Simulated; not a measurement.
# AlCu2Mn, HSE06: a self-consistent calculation at fixed positions

Program: an electronic-structure code (development build), plane waves with its own PAW datasets. The cell matches entry 5910083 of the Crystallography Open Database, at 1.010 times its volume per atom.

## Input

Lengths are in Å, energies in eV and positions fractional. Keys for the starting density, mixing and convergence are left out.

```yaml
crystal:
  lattice:
    - [0.0, 2.984438, 2.984438]
    - [2.984438, 0.0, 2.984438]
    - [2.984438, 2.984438, 0.0]
  atoms:
    - { symbol: Al, position: [0.0, 0.0, 0.0], spin: 0.0 }
    - { symbol: Cu, position: [0.25, 0.25, 0.25], spin: 1.0 }
    - { symbol: Cu, position: [0.75, 0.75, 0.75], spin: 1.0 }
    - { symbol: Mn, position: [0.5, 0.5, 0.5], spin: 4.5 }
kpoints:
  mp_grid: { grid: [3, 3, 3], shift: [0, 0, 0] }
magnetization:
  spin_polarized: true
scf:
  occupations: { method: fermi_dirac, width: 0.033 }
hamiltonian:
  pseudopotentials: { kind: paw }
  xc: hse06
basis:
  ecutwfc: 420
```

## Result

The hybrid ran on the mesh above. Its free energy and density were then corrected to a 5×5×5 mesh, by adding the change that a PBE run showed between the two meshes.

- Free energy: -17685.1647 eV per cell, -4421.2912 eV per atom (its zero depends on the PAW datasets)
- Valence electrons: 56
- Spin: collinear
- Total spin moment of the cell: about 4.7 μB

Electrons near each atom are the smooth valence density's integral over a sphere (radii in Å: Al 1.40, Cu 1.40, Mn 1.40). The spheres may overlap, only waves up to 11 Å⁻¹ are summed, and the values aren't ionic charges. The spin moments are the program's own, from other spheres that don't overlap.

| Atom | Electrons | Spin moment, μB |
|---|---|---|
| Al 1 | 2.36 | -0.01 |
| Cu 2 | 18.89 | 0.07 |
| Cu 3 | 18.89 | 0.07 |
| Mn 4 | 14.36 | 4.20 |

Long-wave Fourier components of the smooth valence density, as its integral over the cell times exp(-iG·r), in electrons:

| h k l | d, Å | Re | Im |
|---|---|---|---|
| 1 1 1 | 3.446 | -10.3 | 0.00 |
| 0 0 1 | 3.446 | -10.3 | 0.00 |
| 0 1 0 | 3.446 | -10.3 | 0.00 |
| 1 0 0 | 3.446 | -10.3 | 0.00 |
| 0 1 1 | 2.984 | -18.4 | 0.00 |
| 1 0 1 | 2.984 | -18.4 | 0.00 |
| 1 1 0 | 2.984 | -18.4 | 0.00 |
| 1 1 2 | 2.110 | 31.5 | 0.00 |
| 1 2 1 | 2.110 | 31.5 | 0.00 |
| 1 -1 0 | 2.110 | 31.5 | 0.00 |
| 2 1 1 | 2.110 | 31.5 | 0.00 |
| 0 1 -1 | 2.110 | 31.5 | 0.00 |
| 1 0 -1 | 2.110 | 31.5 | 0.00 |
| 0 2 1 | 1.800 | -6.89 | 0.00 |

This state isn't known to be the ground state.
